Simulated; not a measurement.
# Ba2Co2S4, r2SCAN: a self-consistent calculation at fixed positions

Program: an electronic-structure code (development build), plane waves with its own PAW datasets. The cell is a slab in vacuum. It was generated, and needn't be a real material.

## Input

Lengths are in Å, energies in eV and positions fractional. Keys for the starting density, mixing and convergence are left out.

```yaml
crystal:
  lattice:
    - [8.841073, 0.0, 0.0]
    - [-0.131598, 4.480617, 0.0]
    - [0.0, 0.0, 15.919255]
  atoms:
    - { symbol: Ba, position: [0.191727, 0.283712, 0.05154] }
    - { symbol: Ba, position: [0.798326, 0.774477, 0.217058] }
    - { symbol: Co, position: [0.586973, 0.248214, 0.078498], spin: 3.0 }
    - { symbol: Co, position: [0.404905, 0.778109, 0.220402], spin: -3.0 }
    - { symbol: S, position: [0.842223, 0.245444, 0.0709] }
    - { symbol: S, position: [0.14656, 0.786664, 0.23287] }
    - { symbol: S, position: [0.501051, 0.318705, 0.217893] }
    - { symbol: S, position: [0.491721, 0.752143, 0.076999] }
kpoints:
  mp_grid: { grid: [2, 4, 1], shift: [0.5, 0.0, 0.0] }
magnetization:
  spin_polarized: true
scf:
  occupations: { method: methfessel_paxton, width: 0.2579 }
hamiltonian:
  pseudopotentials: { kind: paw }
  xc: r2scan
basis:
  ecutwfc: 500
```

## Result

- Free energy: -25822.5273 eV per cell, -3227.8159 eV per atom (its zero depends on the PAW datasets)
- Energy extrapolated to zero smearing: -25822.5300 eV per cell
- Valence electrons: 78
- k-points at the start of the run: 4
- Spin: collinear
- Total spin moment of the cell: about 0.0 μB

Electrons near each atom are the smooth valence density's integral over a sphere (radii in Å: Ba 1.40, Co 1.39, S 1.32). The spheres may overlap, only waves up to 11 Å⁻¹ are summed, and the values aren't ionic charges. The spin moments are the program's own, from other spheres that don't overlap.

| Atom | Electrons | Spin moment, μB |
|---|---|---|
| Ba 1 | 7.28 | 0.02 |
| Ba 2 | 7.32 | -0.02 |
| Co 3 | 16.38 | 2.31 |
| Co 4 | 16.34 | -2.31 |
| S 5 | 5.33 | 0.08 |
| S 6 | 5.24 | -0.10 |
| S 7 | 5.41 | 0.00 |
| S 8 | 5.39 | 0.02 |

Long-wave Fourier components of the smooth valence density, as its integral over the cell times exp(-iG·r), in electrons:

| h k l | d, Å | Re | Im |
|---|---|---|---|
| 0 0 1 | 15.919 | 41.1 | -53.7 |
| 1 0 0 | 8.837 | -26.4 | -0.49 |
| 0 0 2 | 7.960 | -11.0 | -39.8 |
| 1 0 1 | 7.727 | -16.6 | 23.3 |
| 1 0 -1 | 7.727 | -11.6 | -15.5 |
| 1 0 2 | 5.914 | 9.63 | 24.0 |
| 1 0 -2 | 5.914 | 0.59 | -8.64 |
| 0 0 3 | 5.306 | -9.38 | -3.33 |
| 1 0 3 | 4.549 | 18.8 | 3.26 |
| 1 0 -3 | 4.549 | -4.97 | -2.16 |
| 0 1 0 | 4.481 | 1.75 | 0.12 |
| 2 0 0 | 4.419 | 8.78 | 0.27 |
| 0 1 1 | 4.313 | 10.8 | -16.7 |
| 0 1 -1 | 4.313 | -11.5 | -12.1 |

This state isn't known to be the ground state.
